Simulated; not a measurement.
# Sn2Be6, a composed functional: a self-consistent calculation at fixed positions

Program: an electronic-structure code (development build), plane waves with its own PAW datasets. The cell is a known structure type with other elements put in, at an estimated volume. It was generated, and needn't be a real material.

## Input

Lengths are in Å, energies in eV and positions fractional. Keys for the starting density, mixing and convergence are left out.

```yaml
crystal:
  lattice:
    - [4.561352, 0.0, 0.0]
    - [0.0, 4.561352, 0.0]
    - [0.0, 0.0, 4.561352]
  atoms:
    - { symbol: Sn, position: [0.0, 0.0, 0.0] }
    - { symbol: Sn, position: [0.5, 0.5, 0.5] }
    - { symbol: Be, position: [0.25, 0.0, 0.5] }
    - { symbol: Be, position: [0.5, 0.75, 0.0] }
    - { symbol: Be, position: [0.75, 0.0, 0.5] }
    - { symbol: Be, position: [0.5, 0.25, 0.0] }
    - { symbol: Be, position: [0.0, 0.5, 0.75] }
    - { symbol: Be, position: [0.0, 0.5, 0.25] }
kpoints:
  mp_grid: { grid: [2, 2, 2], shift: [0, 0, 0] }
magnetization:
  spin_polarized: false
scf:
  occupations: { method: fermi_dirac }
hamiltonian:
  pseudopotentials: { kind: paw }
  xc:
    exchange: hjs_pbesol
    correlation: pbesol
    exx: { coeff: 0.186, omega: 0.282 }
basis:
  ecutwfc: 420
```

## Result

The hybrid ran on the mesh above. Its free energy and density were then corrected to a 4×4×4 mesh, by adding the change that a PBEsol run showed between the two meshes.

- Free energy: -12476.4240 eV per cell, -1559.5530 eV per atom (its zero depends on the PAW datasets)
- Valence electrons: 40
- k-points at the start of the run: 4
- Spin: not polarised

Electrons near each atom are the smooth valence density's integral over a sphere (radii in Å: Sn 1.40, Be 1.31). The spheres may overlap, only waves up to 11 Å⁻¹ are summed, and the values aren't ionic charges.

| Atom | Electrons |
|---|---|
| Sn 1 | 12.69 |
| Sn 2 | 12.69 |
| Be 3 | 1.96 |
| Be 4 | 1.96 |
| Be 5 | 1.96 |
| Be 6 | 1.96 |
| Be 7 | 1.96 |
| Be 8 | 1.96 |

Long-wave Fourier components of the smooth valence density, as its integral over the cell times exp(-iG·r), in electrons:

| h k l | d, Å | Re | Im |
|---|---|---|---|
| 0 1 1 | 3.225 | 16.0 | 0.00 |
| 0 1 -1 | 3.225 | 16.0 | 0.00 |
| 1 0 1 | 3.225 | 16.0 | 0.00 |
| 1 0 -1 | 3.225 | 16.0 | 0.00 |
| 1 1 0 | 3.225 | 16.0 | 0.00 |
| 1 -1 0 | 3.225 | 16.0 | 0.00 |
| 0 0 2 | 2.281 | 12.8 | 0.00 |
| 0 2 0 | 2.281 | 12.8 | 0.00 |
| 2 0 0 | 2.281 | 12.8 | 0.00 |
| 0 1 2 | 2.040 | 0.08 | 0.00 |
| 0 1 -2 | 2.040 | 0.08 | 0.00 |
| 0 2 1 | 2.040 | -0.08 | 0.00 |
| 0 2 -1 | 2.040 | -0.08 | 0.00 |
| 1 0 2 | 2.040 | -0.08 | 0.00 |

This state isn't known to be the ground state.
